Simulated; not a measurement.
# FeSnAg2S4, PBE: a self-consistent calculation at fixed positions

Program: an electronic-structure code (development build), plane waves with its own PAW datasets. The cell matches entry 1008963 of the Crystallography Open Database, at 1.017 times its volume per atom.

## Input

Lengths are in Å, energies in eV and positions fractional. Keys for the starting density, mixing and convergence are left out.

```yaml
crystal:
  lattice:
    - [0.0, 5.773145, 0.0]
    - [5.773145, 0.0, 0.0]
    - [2.886572, 2.886572, -5.511643]
  atoms:
    - { symbol: Fe, position: [0.0, 0.0, 0.0] }
    - { symbol: Sn, position: [0.5, 0.5, 0.0] }
    - { symbol: Ag, position: [0.25, 0.75, 0.5] }
    - { symbol: Ag, position: [0.75, 0.25, 0.5] }
    - { symbol: S, position: [0.377, 0.377, 0.736] }
    - { symbol: S, position: [0.623, 0.113, 0.264] }
    - { symbol: S, position: [0.887, 0.887, 0.736] }
    - { symbol: S, position: [0.113, 0.623, 0.264] }
kpoints:
  mp_grid: { grid: [4, 4, 3], shift: [0.0, 0.0, 0.5] }
magnetization:
  spin_polarized: false
scf:
  occupations: { method: methfessel_paxton, width: 0.0332 }
  lower_state_search: "off"
hamiltonian:
  pseudopotentials: { kind: paw }
  xc: pbe
basis:
  ecutwfc: 420
```

## Result

- Free energy: -29293.5997 eV per cell, -3661.7000 eV per atom (its zero depends on the PAW datasets)
- Energy extrapolated to zero smearing: -29293.5998 eV per cell
- Valence electrons: 92
- k-points at the start of the run: 17
- Spin: not polarised

Electrons near each atom are the smooth valence density's integral over a sphere (radii in Å: Fe 1.40, Sn 1.40, Ag 1.40, S 1.32). The spheres may overlap, only waves up to 11 Å⁻¹ are summed, and the values aren't ionic charges.

| Atom | Electrons |
|---|---|
| Fe 1 | 15.22 |
| Sn 2 | 12.19 |
| Ag 3 | 18.24 |
| Ag 4 | 18.24 |
| S 5 | 5.36 |
| S 6 | 5.36 |
| S 7 | 5.36 |
| S 8 | 5.36 |

Long-wave Fourier components of the smooth valence density, as its integral over the cell times exp(-iG·r), in electrons:

| h k l | d, Å | Re | Im |
|---|---|---|---|
| 0 0 1 | 5.512 | -9.14 | 0.00 |
| 0 1 0 | 5.114 | 3.26 | 0.00 |
| 0 1 1 | 5.114 | 3.26 | 0.00 |
| 1 0 0 | 5.114 | 3.26 | 0.00 |
| 1 0 1 | 5.114 | 3.26 | 0.00 |
| 1 -1 0 | 4.082 | -7.01 | 0.00 |
| 1 1 1 | 4.082 | -7.01 | 0.00 |
| 1 -1 1 | 3.280 | 47.4 | 12.0 |
| 1 1 0 | 3.280 | 47.4 | 12.0 |
| 1 1 2 | 3.280 | 47.4 | -12.0 |
| 1 -1 -1 | 3.280 | 47.4 | -12.0 |
| 0 1 2 | 3.100 | 3.03 | 0.00 |
| 0 1 -1 | 3.100 | 3.03 | 0.00 |
| 1 0 2 | 3.100 | 3.03 | 0.00 |

This state isn't known to be the ground state.
